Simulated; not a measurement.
# Se4VMo2, PBE: a self-consistent calculation at fixed positions

Program: an electronic-structure code (development build), plane waves with its own PAW datasets. The cell is a known structure type with other elements put in, then strained and with its atoms displaced. It was generated, and needn't be a real material.

## Input

Lengths are in Å, energies in eV and positions fractional. Keys for the starting density, mixing and convergence are left out.

```yaml
crystal:
  lattice:
    - [-0.036336, 3.342878, 0.019544]
    - [6.120882, -0.0668, -0.203305]
    - [-2.574668, 1.666317, -5.749227]
  atoms:
    - { symbol: Se, position: [0.340214, 0.011318, 0.281945] }
    - { symbol: Se, position: [0.65085, 0.037225, 0.717867] }
    - { symbol: V, position: [0.996112, 0.018986, 0.98763] }
    - { symbol: Se, position: [0.844461, 0.471046, 0.211975] }
    - { symbol: Se, position: [0.072809, 0.536106, 0.764268] }
    - { symbol: Mo, position: [0.268139, 0.683878, 0.45529] }
    - { symbol: Mo, position: [0.794747, 0.29401, 0.500595] }
kpoints:
  mp_grid: { grid: [6, 3, 3], shift: [0.5, 0.5, 0.0] }
magnetization:
  spin_polarized: false
scf:
  occupations: { method: fermi_dirac }
  lower_state_search: "off"
hamiltonian:
  pseudopotentials: { kind: paw }
  xc: pbe
basis:
  ecutwfc: 420
```

## Result

- Free energy: -34701.4809 eV per cell, -4957.3544 eV per atom (its zero depends on the PAW datasets)
- Energy extrapolated to zero smearing: -34701.3886 eV per cell
- Valence electrons: 105
- k-points at the start of the run: 27
- Spin: not polarised

Electrons near each atom are the smooth valence density's integral over a sphere (radii in Å: Se 1.40, V 1.40, Mo 1.40). The spheres may overlap, only waves up to 11 Å⁻¹ are summed, and the values aren't ionic charges.

| Atom | Electrons |
|---|---|
| Se 1 | 15.55 |
| Se 2 | 15.42 |
| V 3 | 12.36 |
| Se 4 | 15.63 |
| Se 5 | 15.50 |
| Mo 6 | 13.06 |
| Mo 7 | 13.31 |

Long-wave Fourier components of the smooth valence density, as its integral over the cell times exp(-iG·r), in electrons:

| h k l | d, Å | Re | Im |
|---|---|---|---|
| 0 0 1 | 5.840 | -12.8 | -1.99 |
| 0 1 0 | 5.676 | 3.43 | -5.57 |
| 0 1 -1 | 5.149 | 8.78 | -1.41 |
| 0 1 1 | 3.471 | 6.09 | 1.37 |
| 1 0 0 | 3.222 | 14.0 | 3.98 |
| 1 0 1 | 3.204 | 5.58 | 6.38 |
| 0 1 -2 | 3.115 | 9.52 | -2.90 |
| 0 2 -1 | 3.040 | 8.60 | 0.37 |
| 1 -1 1 | 2.954 | -3.05 | -7.34 |
| 0 0 2 | 2.920 | -17.8 | 2.23 |
| 1 1 0 | 2.904 | -1.23 | -4.28 |
| 0 2 0 | 2.838 | 35.7 | -10.6 |
| 1 -1 0 | 2.711 | -34.7 | -2.44 |
| 1 1 1 | 2.651 | -35.4 | -3.78 |

This state isn't known to be the ground state.
